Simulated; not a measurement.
# Y4Ge4Tl4, r2SCAN: a self-consistent calculation at fixed positions

Program: an electronic-structure code (development build), plane waves with its own PAW datasets. The cell is disordered. It was generated, and needn't be a real material.

## Input

Lengths are in Å, energies in eV and positions fractional. Keys for the starting density, mixing and convergence are left out.

```yaml
crystal:
  lattice:
    - [7.105328, 0.68522, 0.62504]
    - [1.022749, 6.530652, -0.545614]
    - [-0.630837, -0.253353, 7.37569]
  atoms:
    - { symbol: "Y", position: [0.87526, 0.676381, 0.166775] }
    - { symbol: "Y", position: [0.186112, 0.355125, 0.405603] }
    - { symbol: "Y", position: [0.700629, 0.436362, 0.521835] }
    - { symbol: "Y", position: [0.334576, 0.024316, 0.019146] }
    - { symbol: Ge, position: [0.585523, 0.055732, 0.337639] }
    - { symbol: Ge, position: [0.413221, 0.250125, 0.719726] }
    - { symbol: Ge, position: [0.019048, 0.45304, 0.794471] }
    - { symbol: Ge, position: [0.670497, 0.902539, 0.643435] }
    - { symbol: Tl, position: [0.183779, 0.869804, 0.394761] }
    - { symbol: Tl, position: [0.57736, 0.443543, 0.991196] }
    - { symbol: Tl, position: [0.298044, 0.674786, 0.719244] }
    - { symbol: Tl, position: [0.889209, 0.150654, 0.14869] }
kpoints:
  mp_grid: { grid: [3, 3, 3], shift: [0.0, 0.5, 0.5] }
magnetization:
  spin_polarized: false
scf:
  occupations: { method: fermi_dirac }
  lower_state_search: "off"
hamiltonian:
  pseudopotentials: { kind: paw }
  xc: r2scan
basis:
  ecutwfc: 500
```

## Result

- Free energy: -78485.2984 eV per cell, -6540.4415 eV per atom (its zero depends on the PAW datasets)
- Energy extrapolated to zero smearing: -78485.1642 eV per cell
- Valence electrons: 152
- k-points at the start of the run: 14
- Spin: not polarised

Electrons near each atom are the smooth valence density's integral over a sphere (radii in Å: Y 1.40, Ge 1.40, Tl 1.40). The spheres may overlap, only waves up to 11 Å⁻¹ are summed, and the values aren't ionic charges.

| Atom | Electrons |
|---|---|
| Y 1 | 8.79 |
| Y 2 | 8.88 |
| Y 3 | 8.81 |
| Y 4 | 8.76 |
| Ge 5 | 12.98 |
| Ge 6 | 13.07 |
| Ge 7 | 12.78 |
| Ge 8 | 12.73 |
| Tl 9 | 11.32 |
| Tl 10 | 11.38 |
| Tl 11 | 11.46 |
| Tl 12 | 11.43 |

Long-wave Fourier components of the smooth valence density, as its integral over the cell times exp(-iG·r), in electrons:

| h k l | d, Å | Re | Im |
|---|---|---|---|
| 0 0 1 | 7.342 | -9.79 | 6.76 |
| 1 0 0 | 6.953 | -12.8 | -0.10 |
| 0 1 0 | 6.382 | -0.14 | -12.3 |
| 1 1 0 | 5.397 | -12.3 | 9.70 |
| 0 1 -1 | 5.167 | -6.64 | 17.3 |
| 1 0 1 | 5.129 | 18.2 | -9.67 |
| 1 0 -1 | 4.972 | -6.29 | 16.3 |
| 1 1 -1 | 4.543 | 13.8 | -0.77 |
| 0 1 1 | 4.529 | -9.84 | -28.2 |
| 1 -1 0 | 4.221 | -16.7 | -5.66 |
| 1 1 1 | 4.177 | 1.16 | -21.6 |
| 1 -1 1 | 3.840 | -0.55 | -8.79 |
| 0 0 2 | 3.671 | -14.8 | -4.09 |
| 1 -1 -1 | 3.502 | 13.3 | -7.82 |

This state isn't known to be the ground state.
